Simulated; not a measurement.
# Ga2H2Zr, PBE: a self-consistent calculation at fixed positions

Program: an electronic-structure code (development build), plane waves with its own PAW datasets. The cell is a known structure type with other elements put in, then strained and with its atoms displaced. It was generated, and needn't be a real material.

## Input

Lengths are in Å, energies in eV and positions fractional. Keys for the starting density, mixing and convergence are left out.

```yaml
crystal:
  lattice:
    - [1.987809, 3.565662, 0.095966]
    - [-2.092762, 3.626257, -0.046799]
    - [0.152702, 0.030363, 4.503812]
  atoms:
    - { symbol: Ga, position: [0.324717, 0.329394, 0.466064] }
    - { symbol: Ga, position: [0.660491, 0.67141, 0.542803] }
    - { symbol: H, position: [0.352374, 0.317328, 0.107092] }
    - { symbol: H, position: [0.670182, 0.658578, 0.897074] }
    - { symbol: Zr, position: [0.988201, 0.016007, 0.008286] }
kpoints:
  mp_grid: { grid: [5, 5, 4], shift: [0.5, 0.0, 0.0] }
magnetization:
  spin_polarized: false
scf:
  occupations: { method: fermi_dirac }
  lower_state_search: "off"
hamiltonian:
  pseudopotentials: { kind: paw }
  xc: pbe
basis:
  ecutwfc: 420
```

## Result

- Free energy: -11780.7940 eV per cell, -2356.1588 eV per atom (its zero depends on the PAW datasets)
- Energy extrapolated to zero smearing: -11780.7482 eV per cell
- Valence electrons: 40
- k-points at the start of the run: 51
- Spin: not polarised

Electrons near each atom are the smooth valence density's integral over a sphere (radii in Å: Ga 1.40, H 0.66, Zr 1.40). The spheres may overlap, only waves up to 11 Å⁻¹ are summed, and the values aren't ionic charges.

| Atom | Electrons |
|---|---|
| Ga 1 | 12.46 |
| Ga 2 | 12.46 |
| H 3 | 0.69 |
| H 4 | 0.68 |
| Zr 5 | 9.82 |

Long-wave Fourier components of the smooth valence density, as its integral over the cell times exp(-iG·r), in electrons:

| h k l | d, Å | Re | Im |
|---|---|---|---|
| 0 0 1 | 4.495 | -11.4 | 0.13 |
| 1 1 0 | 3.595 | -4.20 | -0.66 |
| 0 1 0 | 3.590 | -3.18 | -0.77 |
| 1 0 0 | 3.498 | -3.64 | 0.14 |
| 0 1 -1 | 2.881 | 17.7 | 0.03 |
| 1 0 1 | 2.855 | 9.12 | 0.32 |
| 1 1 1 | 2.828 | 18.2 | -0.23 |
| 1 1 -1 | 2.787 | 9.63 | 0.51 |
| 0 1 1 | 2.735 | 8.35 | -1.02 |
| 1 0 -1 | 2.676 | 16.7 | 1.51 |
| 0 0 2 | 2.248 | 17.6 | -1.16 |
| 1 2 0 | 2.093 | 18.7 | 0.23 |
| 2 1 0 | 2.039 | 18.1 | 1.35 |
| 1 -1 0 | 2.036 | 18.1 | 1.11 |

This state isn't known to be the ground state.
